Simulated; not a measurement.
# TiTe, PBE +U: a self-consistent calculation at fixed positions

Program: an electronic-structure code (development build), plane waves with its own PAW datasets. The cell is a known structure type with other elements put in, at an estimated volume. It was generated, and needn't be a real material.

## Input

Lengths are in Å, energies in eV and positions fractional. Keys for the starting density, mixing and convergence are left out.

```yaml
crystal:
  lattice:
    - [0.0, 3.30930082, 3.30930082]
    - [3.30930082, 0.0, 3.30930082]
    - [3.30930082, 3.30930082, 0.0]
  atoms:
    - { symbol: Ti, position: [0.0, 0.0, 0.0], spin: 2.0 }
    - { symbol: Te, position: [0.25, 0.25, 0.25] }
kpoints:
  mp_grid: { grid: [5, 5, 5], shift: [0.0, 0.0, 0.0] }
magnetization:
  spin_polarized: true
scf:
  occupations: { method: fermi_dirac, width: 0.0313 }
hamiltonian:
  pseudopotentials: { kind: paw }
  xc: pbe
  hubbard:
    projectors: all-electron-ortho-atomic
    sites: [{ species: Ti, l: d, u_eff: 4.54 }]
basis:
  ecutwfc: 420
```

## Result

- Free energy: -9478.1960 eV per cell, -4739.0980 eV per atom (its zero depends on the PAW datasets)
- Energy extrapolated to zero smearing: -9478.1960 eV per cell
- Valence electrons: 28
- k-points at the start of the run: 10
- Spin: collinear
- Total spin moment of the cell: about 2.0 μB

Electrons near each atom are the smooth valence density's integral over a sphere (radii in Å: Ti 1.40, Te 1.40). The spheres may overlap, only waves up to 11 Å⁻¹ are summed, and the values aren't ionic charges. The spin moments are the program's own, from other spheres that don't overlap.

| Atom | Electrons | Spin moment, μB |
|---|---|---|
| Ti 1 | 10.54 | 1.71 |
| Te 2 | 14.29 | -0.04 |

Eigenvalues of the Hubbard occupation matrices (spin up; spin down):

- Ti 1 3d: 0.09 0.09 0.09 0.99 0.99; 0.02 0.02 0.07 0.07 0.07

Long-wave Fourier components of the smooth valence density, as its integral over the cell times exp(-iG·r), in electrons:

| h k l | d, Å | Re | Im |
|---|---|---|---|
| 0 0 1 | 3.821 | 8.46 | -11.4 |
| 0 1 0 | 3.821 | 8.46 | -11.4 |
| 1 0 0 | 3.821 | 8.46 | -11.4 |
| 1 1 1 | 3.821 | 8.46 | 11.4 |
| 0 1 1 | 3.309 | -2.38 | 0.00 |
| 1 0 1 | 3.309 | -2.38 | 0.00 |
| 1 1 0 | 3.309 | -2.38 | 0.00 |
| 0 1 -1 | 2.340 | 13.1 | 0.00 |
| 1 0 -1 | 2.340 | 13.1 | 0.00 |
| 1 1 2 | 2.340 | 13.1 | 0.00 |
| 1 2 1 | 2.340 | 13.1 | 0.00 |
| 1 -1 0 | 2.340 | 13.1 | 0.00 |
| 2 1 1 | 2.340 | 13.1 | 0.00 |
| 1 1 -1 | 1.996 | 4.92 | -5.86 |

This state isn't known to be the ground state.
